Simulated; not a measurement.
# Pd3As3Mn3, a composed functional +U: a self-consistent calculation at fixed positions

Program: an electronic-structure code (development build), plane waves with its own PAW datasets. The cell is a known structure type with other elements put in, at an estimated volume. It was generated, and needn't be a real material.

## Input

Lengths are in Å, energies in eV and positions fractional. Keys for the starting density, mixing and convergence are left out.

```yaml
crystal:
  lattice:
    - [6.38448391, 0.0, 0.0]
    - [-3.19224195, 5.52912842, 0.0]
    - [0.0, 0.0, 3.61274306]
  atoms:
    - { symbol: Pd, position: [0.2557, 0.0, 0.0] }
    - { symbol: Pd, position: [0.7443, 0.7443, 0.0] }
    - { symbol: Pd, position: [0.0, 0.2557, 0.0] }
    - { symbol: As, position: [0.3333, 0.6667, 0.0] }
    - { symbol: As, position: [0.6667, 0.3333, 0.0] }
    - { symbol: As, position: [0.0, 0.0, 0.5] }
    - { symbol: Mn, position: [0.59, 0.0, 0.5] }
    - { symbol: Mn, position: [0.41, 0.41, 0.5] }
    - { symbol: Mn, position: [0.0, 0.59, 0.5] }
kpoints:
  mp_grid: { grid: [3, 3, 5], shift: [0.0, 0.0, 0.0] }
magnetization:
  spin_polarized: false
scf:
  occupations: { method: fermi_dirac }
  lower_state_search: "off"
hamiltonian:
  pseudopotentials: { kind: paw }
  xc: { exchange: { rpw86: 0.56, b88: 0.44 }, correlation: pbe }
  hubbard:
    projectors: all-electron-ortho-atomic
    sites:
      - { species: Mn, l: d, u_eff: 1.94 }
      - { species: Pd, l: d, u_eff: 2.62 }
basis:
  ecutwfc: 420
```

## Result

- Free energy: -47389.1557 eV per cell, -5265.4617 eV per atom (its zero depends on the PAW datasets)
- Energy extrapolated to zero smearing: -47388.9595 eV per cell
- Valence electrons: 144
- k-points at the start of the run: 12
- Spin: not polarised

Electrons near each atom are the smooth valence density's integral over a sphere (radii in Å: Pd 1.40, As 1.40, Mn 1.40). The spheres may overlap, only waves up to 11 Å⁻¹ are summed, and the values aren't ionic charges.

| Atom | Electrons |
|---|---|
| Pd 1 | 17.78 |
| Pd 2 | 17.78 |
| Pd 3 | 17.78 |
| As 4 | 14.50 |
| As 5 | 14.50 |
| As 6 | 14.73 |
| Mn 7 | 14.44 |
| Mn 8 | 14.44 |
| Mn 9 | 14.44 |

Eigenvalues of the Hubbard occupation matrices (for one spin):

- Pd 1 4d: 0.90 0.92 0.94 0.95 0.97
- Pd 2 4d: 0.90 0.92 0.94 0.95 0.97
- Pd 3 4d: 0.90 0.92 0.94 0.95 0.97
- Mn 7 3d: 0.42 0.47 0.63 0.72 0.81
- Mn 8 3d: 0.42 0.47 0.63 0.72 0.81
- Mn 9 3d: 0.42 0.47 0.63 0.72 0.81

Long-wave Fourier components of the smooth valence density, as its integral over the cell times exp(-iG·r), in electrons:

| h k l | d, Å | Re | Im |
|---|---|---|---|
| 0 1 0 | 5.529 | 5.41 | 0.00 |
| 1 0 0 | 5.529 | 5.41 | 0.00 |
| 1 -1 0 | 5.529 | 5.39 | 0.00 |
| 0 0 1 | 3.613 | 16.3 | 0.00 |
| 1 1 0 | 3.192 | 4.46 | -3.97 |
| 1 -2 0 | 3.192 | 4.46 | -3.97 |
| 2 -1 0 | 3.192 | 4.46 | 3.97 |
| 0 1 1 | 3.024 | -2.04 | 0.00 |
| 0 1 -1 | 3.024 | -2.04 | 0.00 |
| 1 0 1 | 3.024 | -2.04 | 0.00 |
| 1 0 -1 | 3.024 | -2.04 | 0.00 |
| 1 -1 1 | 3.024 | -2.06 | 0.00 |
| 1 -1 -1 | 3.024 | -2.06 | 0.00 |
| 0 2 0 | 2.765 | 7.41 | 0.00 |

A later search on this cell and these settings reached a lower state, so the state above isn't the ground state.
